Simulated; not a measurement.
# ZrF3, a composed functional: a self-consistent calculation at fixed positions

Program: an electronic-structure code (development build), plane waves with its own PAW datasets. The cell is a known structure type with other elements put in, then strained and with its atoms displaced. It was generated, and needn't be a real material.

## Input

Lengths are in Å, energies in eV and positions fractional. Keys for the starting density, mixing and convergence are left out.

```yaml
crystal:
  lattice:
    - [3.971679, 0.100579, 0.025363]
    - [0.130033, 4.046615, 0.006184]
    - [0.055559, 0.036529, 4.002636]
  atoms:
    - { symbol: Zr, position: [0.005438, 0.972834, 0.980672] }
    - { symbol: F, position: [0.491783, 0.284945, 0.725799] }
    - { symbol: F, position: [0.738703, 0.492712, 0.277292] }
    - { symbol: F, position: [0.249161, 0.714567, 0.4701] }
kpoints:
  mp_grid: { grid: [3, 3, 3], shift: [0, 0, 0] }
magnetization:
  spin_polarized: false
scf:
  occupations: { method: methfessel_paxton, width: 0.0342 }
hamiltonian:
  pseudopotentials: { kind: paw }
  xc: { preset: r2scan0, exx: 0.395 }
basis:
  ecutwfc: 500
```

## Result

The hybrid ran on the mesh above. Its free energy and density were then corrected to a 5×5×5 mesh, by adding the change that an r2SCAN run showed between the two meshes.

- Free energy: -6620.3820 eV per cell, -1655.0955 eV per atom (its zero depends on the PAW datasets)
- Valence electrons: 33
- k-points at the start of the run: 14
- Spin: not polarised

Electrons near each atom are the smooth valence density's integral over a sphere (radii in Å: Zr 1.40, F 0.96). The spheres may overlap, only waves up to 11 Å⁻¹ are summed, and the values aren't ionic charges.

| Atom | Electrons |
|---|---|
| Zr 1 | 9.25 |
| F 2 | 6.70 |
| F 3 | 6.70 |
| F 4 | 6.70 |

Long-wave Fourier components of the smooth valence density, as its integral over the cell times exp(-iG·r), in electrons:

| h k l | d, Å | Re | Im |
|---|---|---|---|
| 0 1 0 | 4.042 | -1.74 | 0.92 |
| 0 0 1 | 4.002 | -0.74 | -0.27 |
| 1 0 0 | 3.966 | 0.56 | -0.56 |
| 1 1 0 | 2.915 | 12.2 | 1.92 |
| 0 1 1 | 2.858 | 13.6 | 1.65 |
| 1 0 1 | 2.845 | 10.8 | -0.04 |
| 0 1 -1 | 2.830 | 1.60 | -8.52 |
| 1 0 -1 | 2.789 | 1.47 | 8.57 |
| 1 -1 0 | 2.753 | 1.25 | -10.4 |
| 1 1 1 | 2.381 | -9.53 | -0.45 |
| 1 1 -1 | 2.332 | 8.42 | -0.26 |
| 1 -1 1 | 2.276 | 8.19 | 2.11 |
| 1 -1 -1 | 2.261 | 8.01 | -2.71 |
| 0 2 0 | 2.021 | -0.17 | 1.53 |

This state isn't known to be the ground state.
